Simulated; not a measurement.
# As2Mg2Dy2, a composed functional: a self-consistent calculation at fixed positions

Program: an electronic-structure code (development build), plane waves with its own PAW datasets. The cell is a known structure type with other elements put in, at an estimated volume. It was generated, and needn't be a real material.

## Input

Lengths are in Å, energies in eV and positions fractional. Keys for the starting density, mixing and convergence are left out.

```yaml
crystal:
  lattice:
    - [4.55909, 0.0, 0.0]
    - [0.0, 4.55909, 0.0]
    - [0.0, 0.0, 7.359364]
  atoms:
    - { symbol: As, position: [0.25, 0.25, 0.21441] }
    - { symbol: As, position: [0.75, 0.75, 0.78559] }
    - { symbol: Mg, position: [0.75, 0.25, 0.0] }
    - { symbol: Mg, position: [0.25, 0.75, 0.0] }
    - { symbol: Dy, position: [0.25, 0.25, 0.63048] }
    - { symbol: Dy, position: [0.75, 0.75, 0.36952] }
kpoints:
  mp_grid: { grid: [2, 2, 1], shift: [0, 0, 0] }
magnetization:
  spin_polarized: false
scf:
  occupations: { method: fermi_dirac }
hamiltonian:
  pseudopotentials: { kind: paw }
  xc:
    exchange: pbe
    correlation: pbe
    exx: { coeff: 0.171, omega: 0.223 }
basis:
  ecutwfc: 420
```

## Result

The hybrid ran on the mesh above. Its free energy and density were then corrected to a 4×4×3 mesh, by adding the change that a PBE run showed between the two meshes.

- Free energy: -34767.0109 eV per cell, -5794.5018 eV per atom (its zero depends on the PAW datasets)
- Valence electrons: 90
- k-points at the start of the run: 3
- Spin: not polarised

Electrons near each atom are the smooth valence density's integral over a sphere (radii in Å: As 1.40, Mg 1.40, Dy 1.40). The spheres may overlap, only waves up to 11 Å⁻¹ are summed, and the values aren't ionic charges.

| Atom | Electrons |
|---|---|
| As 1 | 14.07 |
| As 2 | 14.07 |
| Mg 3 | 8.94 |
| Mg 4 | 8.94 |
| Dy 5 | 17.86 |
| Dy 6 | 17.86 |

Long-wave Fourier components of the smooth valence density, as its integral over the cell times exp(-iG·r), in electrons:

| h k l | d, Å | Re | Im |
|---|---|---|---|
| 0 0 1 | 7.359 | -0.17 | 0.00 |
| 0 1 1 | 3.876 | -1.17 | 0.00 |
| 0 1 -1 | 3.876 | 1.17 | 0.00 |
| 1 0 1 | 3.876 | -1.17 | 0.00 |
| 1 0 -1 | 3.876 | 1.17 | 0.00 |
| 0 0 2 | 3.680 | -7.09 | 0.00 |
| 1 1 0 | 3.224 | -33.2 | 0.00 |
| 1 -1 0 | 3.224 | 33.2 | 0.00 |
| 1 1 1 | 2.953 | 26.8 | 0.00 |
| 1 1 -1 | 2.953 | 26.8 | 0.00 |
| 1 -1 1 | 2.953 | -26.8 | 0.00 |
| 1 -1 -1 | 2.953 | -26.8 | 0.00 |
| 0 1 2 | 2.863 | -33.1 | 0.00 |
| 0 1 -2 | 2.863 | 33.1 | 0.00 |

A later search on this cell and these settings reached a lower state, so the state above isn't the ground state.
